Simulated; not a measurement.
# Ca2N, PBE: a self-consistent calculation at fixed positions

Program: an electronic-structure code (development build), plane waves with its own PAW datasets. The cell matches entry 2200084 of the Crystallography Open Database, at 0.972 times its volume per atom.

## Input

Lengths are in Å, energies in eV and positions fractional. Keys for the starting density, mixing and convergence are left out.

```yaml
crystal:
  lattice:
    - [1.796288, 3.111262, 0.0]
    - [-1.796288, 3.111262, 0.0]
    - [-1.796288, 1.037084, 6.263807]
  atoms:
    - { symbol: Ca, position: [0.26631, 0.46738, 0.79893] }
    - { symbol: Ca, position: [0.73369, 0.53262, 0.20107] }
    - { symbol: "N", position: [0.0, 0.0, 0.9999] }
kpoints:
  mp_grid: { grid: [6, 6, 3], shift: [0.0, 0.0, 0.5] }
magnetization:
  spin_polarized: false
scf:
  occupations: { method: fermi_dirac, width: 0.1078 }
  lower_state_search: "off"
hamiltonian:
  pseudopotentials: { kind: paw }
  xc: pbe
basis:
  ecutwfc: 420
```

## Result

- Free energy: -4019.9906 eV per cell, -1339.9969 eV per atom (its zero depends on the PAW datasets)
- Energy extrapolated to zero smearing: -4019.9771 eV per cell
- Valence electrons: 25
- k-points at the start of the run: 34
- Spin: not polarised

Electrons near each atom are the smooth valence density's integral over a sphere (radii in Å: Ca 1.40, N 1.02). The spheres may overlap, only waves up to 11 Å⁻¹ are summed, and the values aren't ionic charges.

| Atom | Electrons |
|---|---|
| Ca 1 | 8.59 |
| Ca 2 | 8.59 |
| N 3 | 4.75 |

Long-wave Fourier components of the smooth valence density, as its integral over the cell times exp(-iG·r), in electrons:

| h k l | d, Å | Re | Im |
|---|---|---|---|
| 0 0 1 | 6.264 | 9.94 | 0.00 |
| 0 0 2 | 3.132 | -5.70 | 0.00 |
| 1 1 0 | 3.070 | 2.51 | 0.00 |
| 1 0 0 | 3.070 | 2.51 | 0.00 |
| 0 1 1 | 3.070 | 2.51 | 0.00 |
| 0 1 0 | 2.954 | -7.42 | 0.00 |
| 1 0 -1 | 2.954 | -7.42 | 0.00 |
| 1 1 1 | 2.954 | -7.42 | 0.00 |
| 1 1 -1 | 2.594 | 12.2 | 0.00 |
| 1 0 1 | 2.594 | 12.2 | 0.00 |
| 0 1 2 | 2.594 | 12.2 | 0.00 |
| 0 1 -1 | 2.397 | -1.80 | 0.00 |
| 1 0 -2 | 2.397 | -1.80 | 0.00 |
| 1 1 2 | 2.397 | -1.80 | 0.00 |

This state isn't known to be the ground state.
